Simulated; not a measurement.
# Li2Ga4Pd2, a composed functional: a self-consistent calculation at fixed positions

Program: an electronic-structure code (development build), plane waves with its own PAW datasets. The cell is strained, with displaced atoms. It was generated, and needn't be a real material.

## Input

Lengths are in Å, energies in eV and positions fractional. Keys for the starting density, mixing and convergence are left out.

```yaml
crystal:
  lattice:
    - [-3.140117, 6.240546, 2.995132]
    - [3.10666, -0.08155, 3.124776]
    - [3.033203, 3.070863, -0.008094]
  atoms:
    - { symbol: Li, position: [0.993848, 0.998038, 0.053379] }
    - { symbol: Li, position: [0.487723, 0.467965, 0.011684] }
    - { symbol: Ga, position: [0.123909, 0.364932, 0.286354] }
    - { symbol: Ga, position: [0.634283, 0.86055, 0.254784] }
    - { symbol: Ga, position: [0.391895, 0.113689, 0.781643] }
    - { symbol: Ga, position: [0.878489, 0.641914, 0.70089] }
    - { symbol: Pd, position: [0.250365, 0.71409, 0.565527] }
    - { symbol: Pd, position: [0.737766, 0.247835, 0.559007] }
kpoints:
  mp_grid: { grid: [3, 5, 5], shift: [0.5, 0.5, 0.5] }
magnetization:
  spin_polarized: false
scf:
  occupations: { method: fermi_dirac }
  lower_state_search: "off"
hamiltonian:
  pseudopotentials: { kind: paw }
  xc:
    exchange: { pbe: { weight: 1.0, kappa: 0.522, mu: 0.2328 } }
    correlation: pbesol
basis:
  ecutwfc: 420
```

## Result

- Free energy: -29533.6838 eV per cell, -3691.7105 eV per atom (its zero depends on the PAW datasets)
- Energy extrapolated to zero smearing: -29533.6507 eV per cell
- Valence electrons: 94
- k-points at the start of the run: 38
- Spin: not polarised

Electrons near each atom are the smooth valence density's integral over a sphere (radii in Å: Li 1.40, Ga 1.40, Pd 1.40). The spheres may overlap, only waves up to 11 Å⁻¹ are summed, and the values aren't ionic charges.

| Atom | Electrons |
|---|---|
| Li 1 | 2.98 |
| Li 2 | 2.97 |
| Ga 3 | 12.06 |
| Ga 4 | 12.12 |
| Ga 5 | 12.12 |
| Ga 6 | 12.13 |
| Pd 7 | 17.38 |
| Pd 8 | 17.52 |

Long-wave Fourier components of the smooth valence density, as its integral over the cell times exp(-iG·r), in electrons:

| h k l | d, Å | Re | Im |
|---|---|---|---|
| 1 0 0 | 7.120 | -1.41 | 1.13 |
| 0 1 0 | 3.786 | -1.74 | 0.68 |
| 1 0 1 | 3.738 | -3.57 | -4.26 |
| 0 1 1 | 3.699 | 6.23 | -2.32 |
| 1 -1 0 | 3.660 | -21.1 | 2.04 |
| 2 0 0 | 3.560 | -20.5 | -1.64 |
| 0 0 1 | 3.546 | -23.8 | 8.81 |
| 1 1 1 | 3.535 | -20.4 | 6.26 |
| 2 0 1 | 3.114 | -9.24 | -3.17 |
| 1 1 0 | 3.095 | -9.58 | 4.94 |
| 1 -1 -1 | 3.077 | -10.3 | 9.16 |
| 2 -1 0 | 2.900 | 5.74 | 3.05 |
| 2 1 1 | 2.812 | 3.70 | 1.18 |
| 1 0 -1 | 2.807 | -4.40 | -0.24 |

This state isn't known to be the ground state.
